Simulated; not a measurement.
# SeCoN2O7, r2SCAN with spin-orbit coupling: a self-consistent calculation at fixed positions

Program: an electronic-structure code (development build), plane waves with its own PAW datasets. The cell is a known structure type with other elements put in, then strained and with its atoms displaced. It was generated, and needn't be a real material.

## Input

Lengths are in Å, energies in eV and positions fractional. Keys for the starting density, mixing and convergence are left out.

```yaml
crystal:
  lattice:
    - [1.588966, -4.14905, 0.069932]
    - [2.509347, 2.038994, 3.977856]
    - [-2.562815, -2.208284, 4.111028]
  atoms:
    - { symbol: Se, position: [0.729295, 0.920187, 0.531995] }
    - { symbol: Co, position: [0.735584, 0.296235, 0.906182] }
    - { symbol: "N", position: [0.304755, 0.412553, 0.421135] }
    - { symbol: "N", position: [0.130225, 0.807072, 0.025036] }
    - { symbol: O, position: [0.001002, 0.250797, 0.604492] }
    - { symbol: O, position: [0.479049, 0.257936, 0.261835] }
    - { symbol: O, position: [0.504503, 0.541402, 0.586638] }
    - { symbol: O, position: [0.221717, 0.53167, 0.146243] }
    - { symbol: O, position: [0.45075, 0.99384, 0.840744] }
    - { symbol: O, position: [0.962143, 0.661627, 0.870718] }
    - { symbol: O, position: [0.938249, 0.967762, 0.149348] }
kpoints:
  mp_grid: { grid: [4, 4, 4], shift: [0.5, 0.0, 0.0] }
magnetization:
  noncollinear: true
  spin_orbit: true
scf:
  occupations: { method: fermi_dirac }
hamiltonian:
  pseudopotentials: { kind: paw_fr }
  xc: r2scan
basis:
  ecutwfc: 500
```

## Result

- Free energy: -15330.1203 eV per cell, -1393.6473 eV per atom (its zero depends on the PAW datasets)
- Energy extrapolated to zero smearing: -15330.0465 eV per cell
- Valence electrons: 85
- k-points at the start of the run: 32
- Spin: spinor wavefunctions, with every site's spin moment under 0.01 μB

Electrons near each atom are the smooth valence density's integral over a sphere (radii in Å: Se 1.40, Co 1.39, N 1.02, O 0.95). The spheres may overlap, only waves up to 11 Å⁻¹ are summed, and the values aren't ionic charges.

| Atom | Electrons |
|---|---|
| Se 1 | 15.25 |
| Co 2 | 17.08 |
| N 3 | 5.17 |
| N 4 | 5.24 |
| O 5 | 5.80 |
| O 6 | 5.70 |
| O 7 | 5.63 |
| O 8 | 5.54 |
| O 9 | 5.71 |
| O 10 | 5.72 |
| O 11 | 5.73 |

Long-wave Fourier components of the smooth valence density, as its integral over the cell times exp(-iG·r), in electrons:

| h k l | d, Å | Re | Im |
|---|---|---|---|
| 0 0 1 | 5.018 | 3.43 | 8.98 |
| 0 1 0 | 4.877 | 2.50 | -8.56 |
| 1 0 0 | 4.200 | -1.01 | 16.5 |
| 0 1 1 | 4.042 | -3.49 | -3.40 |
| 1 0 1 | 3.769 | -5.96 | -2.11 |
| 1 -1 0 | 3.645 | -4.73 | 5.67 |
| 0 1 -1 | 3.127 | -6.25 | -5.32 |
| 1 -1 1 | 3.022 | -20.5 | -34.1 |
| 1 1 1 | 2.944 | 26.6 | -3.18 |
| 1 -1 -1 | 2.881 | -22.8 | -10.2 |
| 1 1 0 | 2.861 | 8.01 | 16.6 |
| 1 0 -1 | 2.859 | 19.6 | -1.10 |
| 0 0 2 | 2.509 | 11.7 | 1.55 |
| 0 1 2 | 2.501 | 12.4 | 0.58 |

A later search on this cell and these settings reached a state 92 meV per atom lower, so the state above isn't the ground state.
